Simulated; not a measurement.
# Na2Cr2Se4, LDA: a self-consistent calculation at fixed positions

Program: an electronic-structure code (development build), plane waves with its own PAW datasets. The cell is strained, with displaced atoms. It was generated, and needn't be a real material.

## Input

Lengths are in Å, energies in eV and positions fractional. Keys for the starting density, mixing and convergence are left out.

```yaml
crystal:
  lattice:
    - [5.433465, 3.10397, 0.011079]
    - [-1.806078, 3.095176, -0.020071]
    - [0.025833, -2.090753, 6.640547]
  atoms:
    - { symbol: Na, position: [0.265684, 0.773301, 0.540383] }
    - { symbol: Na, position: [0.768852, 0.185135, 0.4795] }
    - { symbol: Cr, position: [0.984507, 0.079774, 0.001494] }
    - { symbol: Cr, position: [0.477047, 0.525285, 0.005651] }
    - { symbol: Se, position: [0.070246, 0.358934, 0.800538] }
    - { symbol: Se, position: [0.691153, 0.92541, 0.792491] }
    - { symbol: Se, position: [0.357014, 0.070459, 0.211102] }
    - { symbol: Se, position: [0.865696, 0.539009, 0.228315] }
kpoints:
  mp_grid: { grid: [3, 5, 3], shift: [0.5, 0.5, 0.5] }
magnetization:
  spin_polarized: false
scf:
  occupations: { method: fermi_dirac, width: 0.0204 }
  lower_state_search: "off"
hamiltonian:
  pseudopotentials: { kind: paw }
  xc: lda
basis:
  ecutwfc: 420
```

## Result

- Free energy: -31113.5556 eV per cell, -3889.1945 eV per atom (its zero depends on the PAW datasets)
- Energy extrapolated to zero smearing: -31113.5424 eV per cell
- Valence electrons: 110
- k-points at the start of the run: 23
- Spin: not polarised

Electrons near each atom are the smooth valence density's integral over a sphere (radii in Å: Na 1.40, Cr 1.40, Se 1.40). The spheres may overlap, only waves up to 11 Å⁻¹ are summed, and the values aren't ionic charges.

| Atom | Electrons |
|---|---|
| Na 1 | 8.30 |
| Na 2 | 8.59 |
| Cr 3 | 14.36 |
| Cr 4 | 13.23 |
| Se 5 | 15.45 |
| Se 6 | 15.30 |
| Se 7 | 15.18 |
| Se 8 | 15.26 |

Long-wave Fourier components of the smooth valence density, as the integral over the cell of the density times exp(-iG·r), in electrons:

| h k l | d, Å | Re | Im |
|---|---|---|---|
| 0 0 1 | 6.632 | 23.3 | -0.28 |
| 1 0 0 | 6.185 | 8.67 | 6.23 |
| 1 0 -1 | 4.911 | 5.76 | -6.63 |
| 1 0 1 | 4.215 | -2.30 | 5.47 |
| 0 1 -1 | 3.469 | -2.32 | -10.2 |
| 0 1 0 | 3.450 | 4.99 | -8.87 |
| 0 0 2 | 3.316 | -8.14 | 1.73 |
| 1 0 -2 | 3.127 | 4.10 | -11.5 |
| 2 0 0 | 3.092 | 0.51 | 13.3 |
| 1 -1 0 | 3.079 | -4.77 | 12.6 |
| 1 1 -1 | 3.064 | 9.59 | -7.46 |
| 1 -1 1 | 2.988 | -12.8 | 12.2 |
| 2 0 -1 | 2.982 | -5.91 | -0.02 |
| 1 1 0 | 2.951 | -5.82 | -11.9 |

This state isn't known to be the ground state. Spin polarisation was switched off, and a magnetic state may lie much lower.
